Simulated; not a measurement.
# TiGd, PBE +U: a self-consistent calculation at fixed positions

Program: an electronic-structure code (development build), plane waves with its own PAW datasets. The cell is a known structure type with other elements put in, at an estimated volume. It was generated, and needn't be a real material.

## Input

Lengths are in Å, energies in eV and positions fractional. Keys for the starting density, mixing and convergence are left out.

```yaml
crystal:
  lattice:
    - [3.82276709, 0.0, 0.0]
    - [0.0, 3.82276709, 0.0]
    - [0.0, 0.0, 6.62612989]
  atoms:
    - { symbol: Ti, position: [0.0, 0.0, 0.0], spin: 1.0 }
    - { symbol: Gd, position: [0.5, 0.5, 0.5], spin: -7.0 }
kpoints:
  mp_grid: { grid: [5, 5, 3], shift: [0.0, 0.0, 0.0] }
magnetization:
  spin_polarized: true
scf:
  occupations: { method: fermi_dirac }
hamiltonian:
  pseudopotentials: { kind: paw }
  xc: pbe
  hubbard:
    projectors: all-electron-ortho-atomic
    sites:
      - { species: Gd, l: f, u_eff: 2.17 }
      - { species: Ti, l: d, u_eff: 5.05 }
basis:
  ecutwfc: 420
```

## Result

- Free energy: -11827.0981 eV per cell, -5913.5491 eV per atom (its zero depends on the PAW datasets)
- Energy extrapolated to zero smearing: -11827.0247 eV per cell
- Valence electrons: 30
- k-points at the start of the run: 38 (the crystal's symmetry wasn't imposed)
- Spin: collinear
- Total spin moment of the cell: about -6.2 μB

Electrons near each atom are the smooth valence density's integral over a sphere (radii in Å: Ti 1.40, Gd 1.40). The spheres may overlap, only waves up to 11 Å⁻¹ are summed, and the values aren't ionic charges. The spin moments are the program's own, from other spheres that don't overlap.

| Atom | Electrons | Spin moment, μB |
|---|---|---|
| Ti 1 | 10.21 | 1.88 |
| Gd 2 | 15.53 | -7.66 |

Long-wave Fourier components of the smooth valence density, as its integral over the cell times exp(-iG·r), in electrons:

| h k l | d, Å | Re | Im |
|---|---|---|---|
| 0 0 1 | 6.626 | -5.15 | 0.00 |
| 0 1 0 | 3.823 | -3.83 | 0.00 |
| 1 0 0 | 3.823 | -3.83 | 0.00 |
| 0 0 2 | 3.313 | 18.8 | 0.00 |
| 0 1 1 | 3.311 | 18.8 | 0.00 |
| 0 1 -1 | 3.311 | 18.8 | 0.00 |
| 1 0 1 | 3.311 | 18.8 | 0.00 |
| 1 0 -1 | 3.311 | 18.8 | 0.00 |
| 1 1 0 | 2.703 | 16.0 | 0.00 |
| 1 -1 0 | 2.703 | 16.0 | 0.00 |
| 0 1 2 | 2.504 | -2.55 | 0.00 |
| 0 1 -2 | 2.504 | -2.58 | 0.00 |
| 1 0 2 | 2.504 | -2.58 | 0.00 |
| 1 0 -2 | 2.504 | -2.55 | 0.00 |

This state isn't known to be the ground state.
